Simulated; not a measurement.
# Mo, HSE06: a self-consistent calculation at fixed positions

Program: an electronic-structure code (development build), plane waves with its own PAW datasets. The cell matches entry 4001313 of the Crystallography Open Database, at 0.962 times its volume per atom.

## Input

Lengths are in Å, energies in eV and positions fractional. Keys for the starting density, mixing and convergence are left out.

```yaml
crystal:
  lattice:
    - [-1.55274197, 1.55274197, 1.55274197]
    - [1.55274197, -1.55274197, 1.55274197]
    - [1.55274197, 1.55274197, -1.55274197]
  atoms:
    - { symbol: Mo, position: [0.0, 0.0, 0.0], spin: 2.0 }
kpoints:
  mp_grid: { grid: [8, 8, 8], shift: [0, 0, 0] }
magnetization:
  spin_polarized: true
scf:
  occupations: { method: gaussian, width: 0.0514 }
hamiltonian:
  pseudopotentials: { kind: paw }
  xc: hse06
basis:
  ecutwfc: 420
```

## Result

- Free energy: -4957.9063 eV per cell, -4957.9063 eV per atom (its zero depends on the PAW datasets)
- Energy extrapolated to zero smearing: -4957.9062 eV per cell
- Valence electrons: 14
- k-points at the start of the run: 29
- Spin: collinear, with every site's spin moment under 0.01 μB

Electrons near each atom are the smooth valence density's integral over a sphere (radii in Å: Mo 1.40). The spheres may overlap, only waves up to 11 Å⁻¹ are summed, and the values aren't ionic charges.

| Atom | Electrons |
|---|---|
| Mo 1 | 12.97 |

Long-wave Fourier components of the smooth valence density, as its integral over the cell times exp(-iG·r), in electrons:

| h k l | d, Å | Re | Im |
|---|---|---|---|
| 0 0 1 | 2.196 | 5.03 | 0.00 |
| 0 1 0 | 2.196 | 5.03 | 0.00 |
| 0 1 -1 | 2.196 | 5.03 | 0.00 |
| 1 0 0 | 2.196 | 5.03 | 0.00 |
| 1 0 -1 | 2.196 | 5.03 | 0.00 |
| 1 -1 0 | 2.196 | 5.03 | 0.00 |
| 1 1 -1 | 1.553 | 2.38 | 0.00 |
| 1 -1 1 | 1.553 | 2.38 | 0.00 |
| 1 -1 -1 | 1.553 | 2.38 | 0.00 |
| 0 1 1 | 1.268 | 1.22 | 0.00 |
| 0 1 -2 | 1.268 | 1.22 | 0.00 |
| 0 2 -1 | 1.268 | 1.22 | 0.00 |
| 1 0 1 | 1.268 | 1.22 | 0.00 |
| 1 0 -2 | 1.268 | 1.22 | 0.00 |

This state isn't known to be the ground state.
